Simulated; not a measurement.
# BiNaF6, r2SCAN: a self-consistent calculation at fixed positions

Program: an electronic-structure code (development build), plane waves with its own PAW datasets. The cell is a known structure type with other elements put in, then strained and with its atoms displaced. It was generated, and needn't be a real material.

## Input

Lengths are in Å, energies in eV and positions fractional. Keys for the starting density, mixing and convergence are left out.

```yaml
crystal:
  lattice:
    - [5.582549, -0.02644, 0.176766]
    - [-2.814172, 4.950934, -0.081162]
    - [0.178626, -3.2841, 5.079866]
  atoms:
    - { symbol: Bi, position: [0.006319, 0.010074, 0.983353] }
    - { symbol: Na, position: [0.507161, 0.013962, 0.50263] }
    - { symbol: F, position: [0.407816, 0.222536, 0.224138] }
    - { symbol: F, position: [0.015251, 0.41556, 0.237061] }
    - { symbol: F, position: [0.828426, 0.851609, 0.236393] }
    - { symbol: F, position: [0.619183, 0.796399, 0.766023] }
    - { symbol: F, position: [0.00238, 0.586613, 0.760559] }
    - { symbol: F, position: [0.198249, 0.16298, 0.788688] }
kpoints:
  mp_grid: { grid: [4, 4, 4], shift: [0.5, 0.5, 0.5] }
magnetization:
  spin_polarized: false
scf:
  occupations: { method: fermi_dirac }
  lower_state_search: "off"
hamiltonian:
  pseudopotentials: { kind: paw }
  xc: r2scan
basis:
  ecutwfc: 500
```

## Result

- Free energy: -18758.1341 eV per cell, -2344.7668 eV per atom (its zero depends on the PAW datasets)
- Energy extrapolated to zero smearing: -18758.1341 eV per cell
- Valence electrons: 66
- k-points at the start of the run: 32
- Spin: not polarised

Electrons near each atom are the smooth valence density's integral over a sphere (radii in Å: Bi 1.40, Na 1.40, F 0.96). The spheres may overlap, only waves up to 11 Å⁻¹ are summed, and the values aren't ionic charges.

| Atom | Electrons |
|---|---|
| Bi 1 | 13.35 |
| Na 2 | 8.08 |
| F 3 | 6.66 |
| F 4 | 6.70 |
| F 5 | 6.66 |
| F 6 | 6.70 |
| F 7 | 6.67 |
| F 8 | 6.84 |

Long-wave Fourier components of the smooth valence density, as the integral over the cell of the density times exp(-iG·r), in electrons:

| h k l | d, Å | Re | Im |
|---|---|---|---|
| 0 0 1 | 5.077 | 8.17 | 1.06 |
| 0 1 -1 | 4.692 | 12.2 | -2.71 |
| 1 0 0 | 4.685 | 10.9 | -0.33 |
| 1 -1 0 | 4.571 | 10.2 | -0.19 |
| 1 -1 1 | 4.210 | 16.9 | 0.57 |
| 0 1 0 | 4.149 | 16.3 | -1.67 |
| 1 0 -1 | 3.980 | 14.1 | -2.35 |
| 1 0 1 | 3.078 | 17.6 | -1.22 |
| 0 1 -2 | 3.010 | 15.9 | -3.71 |
| 1 -1 -1 | 2.925 | 17.6 | -0.45 |
| 1 -2 1 | 2.846 | 1.69 | 3.12 |
| 1 1 -1 | 2.823 | 0.64 | -0.71 |
| 2 -1 0 | 2.787 | -1.87 | 1.50 |
| 1 -1 2 | 2.648 | -5.78 | 2.69 |

This state isn't known to be the ground state.
